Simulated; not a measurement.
# Cu4Ge2S6, PBE +U: a self-consistent calculation at fixed positions

Program: an electronic-structure code (development build), plane waves with its own PAW datasets. The cell is a known structure type with other elements put in, then strained and with its atoms displaced. It was generated, and needn't be a real material.

## Input

Lengths are in Å, energies in eV and positions fractional. Keys for the starting density, mixing and convergence are left out.

```yaml
crystal:
  lattice:
    - [6.618962, -0.157973, 0.057566]
    - [3.447875, -5.585599, 0.003787]
    - [2.04702, -0.077214, -5.930048]
  atoms:
    - { symbol: Cu, position: [0.900638, 0.180952, 0.518336] }
    - { symbol: Cu, position: [0.068148, 0.833476, 0.026031] }
    - { symbol: Cu, position: [0.284925, 0.483903, 0.482038] }
    - { symbol: Cu, position: [0.75546, 0.524052, 0.998005] }
    - { symbol: Ge, position: [0.628561, 0.805413, 0.46543] }
    - { symbol: Ge, position: [0.464136, 0.153963, 0.982783] }
    - { symbol: S, position: [0.291886, 0.1785, 0.38805] }
    - { symbol: S, position: [0.468004, 0.836305, 0.864935] }
    - { symbol: S, position: [0.65754, 0.503255, 0.344329] }
    - { symbol: S, position: [0.15296, 0.501091, 0.864848] }
    - { symbol: S, position: [0.983745, 0.829828, 0.356169] }
    - { symbol: S, position: [0.817682, 0.170606, 0.845159] }
kpoints:
  mp_grid: { grid: [4, 3, 3], shift: [0.0, 0.0, 0.0] }
magnetization:
  spin_polarized: false
scf:
  occupations: { method: fermi_dirac, width: 0.1441 }
  lower_state_search: "off"
hamiltonian:
  pseudopotentials: { kind: paw }
  xc: pbe
  hubbard:
    projectors: all-electron-ortho-atomic
    sites: [{ species: Cu, l: d, u_eff: 6.6 }]
basis:
  ecutwfc: 420
```

## Result

- Free energy: -40502.6358 eV per cell, -3375.2197 eV per atom (its zero depends on the PAW datasets)
- Energy extrapolated to zero smearing: -40502.6112 eV per cell
- Valence electrons: 140
- k-points at the start of the run: 19
- Spin: not polarised

Electrons near each atom are the smooth valence density's integral over a sphere (radii in Å: Cu 1.40, Ge 1.40, S 1.32). The spheres may overlap, only waves up to 11 Å⁻¹ are summed, and the values aren't ionic charges.

| Atom | Electrons |
|---|---|
| Cu 1 | 19.20 |
| Cu 2 | 19.15 |
| Cu 3 | 18.92 |
| Cu 4 | 19.06 |
| Ge 5 | 13.15 |
| Ge 6 | 13.04 |
| S 7 | 5.42 |
| S 8 | 5.46 |
| S 9 | 5.73 |
| S 10 | 5.46 |
| S 11 | 5.71 |
| S 12 | 5.74 |

Eigenvalues of the Hubbard occupation matrices (for one spin):

- Cu 1 3d: 0.97 0.98 0.98 0.99 0.99
- Cu 2 3d: 0.97 0.98 0.98 0.99 0.99
- Cu 3 3d: 0.98 0.98 0.99 0.99 0.99
- Cu 4 3d: 0.98 0.98 0.99 0.99 0.99

Long-wave Fourier components of the smooth valence density, as its integral over the cell times exp(-iG·r), in electrons:

| h k l | d, Å | Re | Im |
|---|---|---|---|
| 0 0 1 | 5.947 | -0.02 | -3.58 |
| 1 1 0 | 5.553 | 8.40 | 4.43 |
| 0 1 0 | 5.502 | -7.99 | 1.47 |
| 1 0 0 | 5.349 | 7.56 | 8.74 |
| 1 1 1 | 4.801 | -1.10 | -2.27 |
| 1 0 1 | 4.638 | 0.27 | 5.40 |
| 0 1 1 | 4.058 | 11.1 | 16.0 |
| 0 1 -1 | 4.019 | -4.53 | 12.5 |
| 1 1 -1 | 3.580 | -5.78 | -3.75 |
| 1 0 -1 | 3.537 | 3.43 | 6.19 |
| 2 1 1 | 3.229 | -0.70 | -1.58 |
| 1 2 0 | 3.228 | 4.23 | -0.91 |
| 2 1 0 | 3.135 | 80.2 | 3.91 |
| 1 -1 0 | 3.108 | 5.89 | -1.02 |

This state isn't known to be the ground state.
